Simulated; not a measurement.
# O6NiSr2MoCo2F4, PBE: a self-consistent calculation at fixed positions

Program: an electronic-structure code (development build), plane waves with its own PAW datasets. The cell is a stack of two films. It was generated, and needn't be a real material.

## Input

Lengths are in Å, energies in eV and positions fractional. Keys for the starting density, mixing and convergence are left out.

```yaml
crystal:
  lattice:
    - [5.842916, -0.019161, 0.02699]
    - [0.017499, -5.270003, -0.0138]
    - [0.033395, 0.018697, 6.972572]
  atoms:
    - { symbol: O, position: [0.073452, 0.501636, 0.14807] }
    - { symbol: O, position: [0.565782, 0.492267, 0.151979] }
    - { symbol: O, position: [0.59207, 0.998075, 0.147933] }
    - { symbol: O, position: [0.090214, 0.970914, 0.164479] }
    - { symbol: O, position: [0.315076, 0.235619, 0.471073] }
    - { symbol: O, position: [0.827196, 0.727433, 0.428142] }
    - { symbol: Ni, position: [0.859707, 0.759306, 0.124236] }
    - { symbol: Sr, position: [0.349619, 0.742351, 0.450057] }
    - { symbol: Sr, position: [0.880093, 0.235244, 0.440622] }
    - { symbol: Mo, position: [0.348234, 0.230588, 0.161773] }
    - { symbol: Co, position: [0.682419, 0.579482, 0.66931] }
    - { symbol: Co, position: [0.20403, 0.06156, 0.706536] }
    - { symbol: F, position: [0.254313, 0.842868, 0.952871] }
    - { symbol: F, position: [0.731573, 0.799488, 0.93927] }
    - { symbol: F, position: [0.496111, 0.271553, 0.822467] }
    - { symbol: F, position: [0.025304, 0.365681, 0.805254] }
kpoints:
  mp_grid: { grid: [3, 4, 3], shift: [0.5, 0.0, 0.5] }
magnetization:
  spin_polarized: false
scf:
  occupations: { method: fermi_dirac }
  lower_state_search: "off"
hamiltonian:
  pseudopotentials: { kind: paw }
  xc: pbe
basis:
  ecutwfc: 420
```

## Result

- Free energy: -34764.0936 eV per cell, -2172.7559 eV per atom (its zero depends on the PAW datasets)
- Energy extrapolated to zero smearing: -34763.7144 eV per cell
- Valence electrons: 150
- k-points at the start of the run: 19
- Spin: not polarised

Electrons near each atom are the smooth valence density's integral over a sphere (radii in Å: O 0.95, Ni 1.38, Sr 1.40, Mo 1.40, Co 1.39, F 0.96). The spheres may overlap, only waves up to 11 Å⁻¹ are summed, and the values aren't ionic charges.

| Atom | Electrons |
|---|---|
| O 1 | 5.57 |
| O 2 | 5.59 |
| O 3 | 5.64 |
| O 4 | 5.66 |
| O 5 | 5.61 |
| O 6 | 5.54 |
| Ni 7 | 19.83 |
| Sr 8 | 8.17 |
| Sr 9 | 8.12 |
| Mo 10 | 12.93 |
| Co 11 | 16.21 |
| Co 12 | 16.48 |
| F 13 | 6.62 |
| F 14 | 6.96 |
| F 15 | 6.62 |
| F 16 | 6.62 |

Long-wave Fourier components of the smooth valence density, as its integral over the cell times exp(-iG·r), in electrons:

| h k l | d, Å | Re | Im |
|---|---|---|---|
| 0 0 1 | 6.972 | 11.0 | -4.08 |
| 1 0 0 | 5.843 | 2.25 | -0.06 |
| 0 1 0 | 5.270 | 3.17 | 7.72 |
| 1 0 1 | 4.499 | 7.54 | -2.36 |
| 1 0 -1 | 4.457 | -1.79 | 7.03 |
| 0 1 -1 | 4.215 | -2.94 | 13.4 |
| 0 1 1 | 4.193 | 15.9 | 7.74 |
| 1 1 0 | 3.926 | -25.9 | -16.1 |
| 1 -1 0 | 3.900 | 36.3 | -33.3 |
| 0 0 2 | 3.486 | -12.0 | -30.2 |
| 1 1 1 | 3.425 | 21.1 | 28.6 |
| 1 -1 1 | 3.419 | 8.84 | -3.50 |
| 1 1 -1 | 3.418 | -44.7 | 16.1 |
| 1 -1 -1 | 3.389 | -5.12 | -8.27 |

This state isn't known to be the ground state.
